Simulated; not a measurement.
# Rb4O12N4, PBE: a self-consistent calculation at fixed positions

Program: an electronic-structure code (development build), plane waves with its own PAW datasets. The cell is a slab in vacuum. It was generated, and needn't be a real material.

## Input

Lengths are in Å, energies in eV and positions fractional. Keys for the starting density, mixing and convergence are left out.

```yaml
crystal:
  lattice:
    - [5.325815, 0.0, 0.0]
    - [0.278878, -5.717902, 0.0]
    - [0.0, 0.0, 24.45172934]
  atoms:
    - { symbol: Rb, position: [0.530928, 0.017204, 0.3265431] }
    - { symbol: Rb, position: [0.574837, 0.073494, 0.52492518] }
    - { symbol: Rb, position: [0.039397, 0.543122, 0.48121261] }
    - { symbol: Rb, position: [0.122637, 0.577932, 0.6734569] }
    - { symbol: O, position: [0.062947, 0.020015, 0.45506655] }
    - { symbol: O, position: [0.102423, 0.064484, 0.64818804] }
    - { symbol: O, position: [0.532676, 0.522677, 0.35230777] }
    - { symbol: O, position: [0.586087, 0.556348, 0.54670605] }
    - { symbol: O, position: [0.011238, 0.201214, 0.37707129] }
    - { symbol: O, position: [0.083814, 0.238629, 0.58128605] }
    - { symbol: O, position: [0.032697, 0.823555, 0.38135327] }
    - { symbol: O, position: [0.098595, 0.882671, 0.56921677] }
    - { symbol: O, position: [0.550183, 0.711989, 0.43548821] }
    - { symbol: O, position: [0.582804, 0.746007, 0.62288797] }
    - { symbol: O, position: [0.521874, 0.321185, 0.42662434] }
    - { symbol: O, position: [0.582366, 0.37455, 0.62923552] }
    - { symbol: "N", position: [0.049168, 0.021999, 0.40431645] }
    - { symbol: "N", position: [0.109496, 0.042492, 0.59769972] }
    - { symbol: "N", position: [0.50488, 0.52091, 0.40963772] }
    - { symbol: "N", position: [0.595999, 0.549914, 0.59176129] }
kpoints:
  mp_grid: { grid: [4, 3, 1], shift: [0.5, 0.5, 0.0] }
magnetization:
  spin_polarized: false
scf:
  occupations: { method: fermi_dirac }
hamiltonian:
  pseudopotentials: { kind: paw }
  xc: pbe
basis:
  ecutwfc: 420
efield:
  axis: 3
  dipole_correction: true
```

## Result

- Free energy: -21399.4592 eV per cell, -1069.9730 eV per atom (its zero depends on the PAW datasets)
- Energy extrapolated to zero smearing: -21399.4576 eV per cell
- Valence electrons: 128
- k-points at the start of the run: 6
- Spin: not polarised

Electrons near each atom are the smooth valence density's integral over a sphere (radii in Å: Rb 1.40, O 0.95, N 1.02). The spheres may overlap, only waves up to 11 Å⁻¹ are summed, and the values aren't ionic charges.

| Atom | Electrons |
|---|---|
| Rb 1 | 7.45 |
| Rb 2 | 7.48 |
| Rb 3 | 7.48 |
| Rb 4 | 7.46 |
| O 5 | 6.01 |
| O 6 | 6.03 |
| O 7 | 5.69 |
| O 8 | 6.34 |
| O 9 | 6.01 |
| O 10 | 6.18 |
| O 11 | 5.93 |
| O 12 | 6.24 |
| O 13 | 5.86 |
| O 14 | 5.79 |
| O 15 | 6.04 |
| O 16 | 5.75 |
| N 17 | 6.81 |
| N 18 | 7.46 |
| N 19 | 6.31 |
| N 20 | 6.78 |

Long-wave Fourier components of the smooth valence density, as its integral over the cell times exp(-iG·r), in electrons:

| h k l | d, Å | Re | Im |
|---|---|---|---|
| 0 0 1 | 24.452 | -99.5 | 1.24 |
| 0 0 2 | 12.226 | 35.5 | -1.40 |
| 0 0 3 | 8.151 | 19.7 | 0.29 |
| 0 0 4 | 6.113 | -37.9 | 1.29 |
| 0 1 0 | 5.718 | 1.14 | 1.12 |
| 0 1 1 | 5.568 | -2.24 | -6.80 |
| 0 1 -1 | 5.568 | 0.71 | 5.61 |
| 1 0 0 | 5.319 | -2.32 | -4.42 |
| 1 0 1 | 5.198 | 6.22 | 9.92 |
| 1 0 -1 | 5.198 | -3.83 | -5.36 |
| 0 1 2 | 5.179 | 0.58 | 4.10 |
| 0 1 -2 | 5.179 | -0.70 | -4.32 |
| 0 0 5 | 4.890 | 25.4 | -2.20 |
| 1 0 2 | 4.878 | -3.02 | -3.00 |

This state isn't known to be the ground state.
